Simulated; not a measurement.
# Sm2P4Pd2, PBE: a self-consistent calculation at fixed positions

Program: an electronic-structure code (development build), plane waves with its own PAW datasets. The cell is a known structure type with other elements put in, then strained and with its atoms displaced. It was generated, and needn't be a real material.

## Input

Lengths are in Å, energies in eV and positions fractional. Keys for the starting density, mixing and convergence are left out.

```yaml
crystal:
  lattice:
    - [0.000554, 3.738401, -0.011143]
    - [3.741044, 0.000554, 0.02134]
    - [1.816792, 1.897677, -9.501308]
  atoms:
    - { symbol: Sm, position: [0.12056, 0.122706, 0.753224] }
    - { symbol: Sm, position: [0.86184, 0.853064, 0.257909] }
    - { symbol: P, position: [0.343835, 0.395424, 0.33032] }
    - { symbol: P, position: [0.634002, 0.576806, 0.719637] }
    - { symbol: Pd, position: [0.73522, 0.215968, 0.492403] }
    - { symbol: Pd, position: [0.237101, 0.763685, 0.503708] }
    - { symbol: P, position: [0.555236, 0.024633, 0.028524] }
    - { symbol: P, position: [0.006944, 0.537796, 0.021282] }
kpoints:
  mp_grid: { grid: [5, 5, 2], shift: [0.5, 0.5, 0.0] }
magnetization:
  spin_polarized: false
scf:
  occupations: { method: fermi_dirac }
  lower_state_search: "off"
hamiltonian:
  pseudopotentials: { kind: paw }
  xc: pbe
basis:
  ecutwfc: 420
```

## Result

- Free energy: -33453.5169 eV per cell, -4181.6896 eV per atom (its zero depends on the PAW datasets)
- Energy extrapolated to zero smearing: -33452.8895 eV per cell
- Valence electrons: 88
- k-points at the start of the run: 26
- Spin: not polarised

Electrons near each atom are the smooth valence density's integral over a sphere (radii in Å: Sm 1.40, P 1.39, Pd 1.40). The spheres may overlap, only waves up to 11 Å⁻¹ are summed, and the values aren't ionic charges.

| Atom | Electrons |
|---|---|
| Sm 1 | 14.00 |
| Sm 2 | 14.09 |
| P 3 | 5.07 |
| P 4 | 4.74 |
| Pd 5 | 17.66 |
| Pd 6 | 17.64 |
| P 7 | 4.42 |
| P 8 | 4.40 |

Long-wave Fourier components of the smooth valence density, as its integral over the cell times exp(-iG·r), in electrons:

| h k l | d, Å | Re | Im |
|---|---|---|---|
| 0 0 1 | 9.506 | -28.9 | -1.33 |
| 0 0 2 | 4.753 | 6.89 | 1.97 |
| 0 1 0 | 3.678 | 13.3 | 1.20 |
| 1 0 1 | 3.672 | 13.5 | 1.47 |
| 1 0 0 | 3.664 | 11.0 | 1.37 |
| 0 1 1 | 3.663 | 9.30 | 0.42 |
| 0 1 -1 | 3.238 | -13.7 | -0.64 |
| 1 0 2 | 3.228 | -10.7 | -0.31 |
| 1 0 -1 | 3.212 | -10.5 | 0.12 |
| 0 1 2 | 3.205 | -3.29 | -0.53 |
| 0 0 3 | 3.169 | -16.8 | -4.35 |
| 0 1 -2 | 2.682 | -7.14 | -0.77 |
| 1 0 3 | 2.674 | -8.14 | 1.33 |
| 1 0 -2 | 2.658 | -8.68 | -0.93 |

This state isn't known to be the ground state.
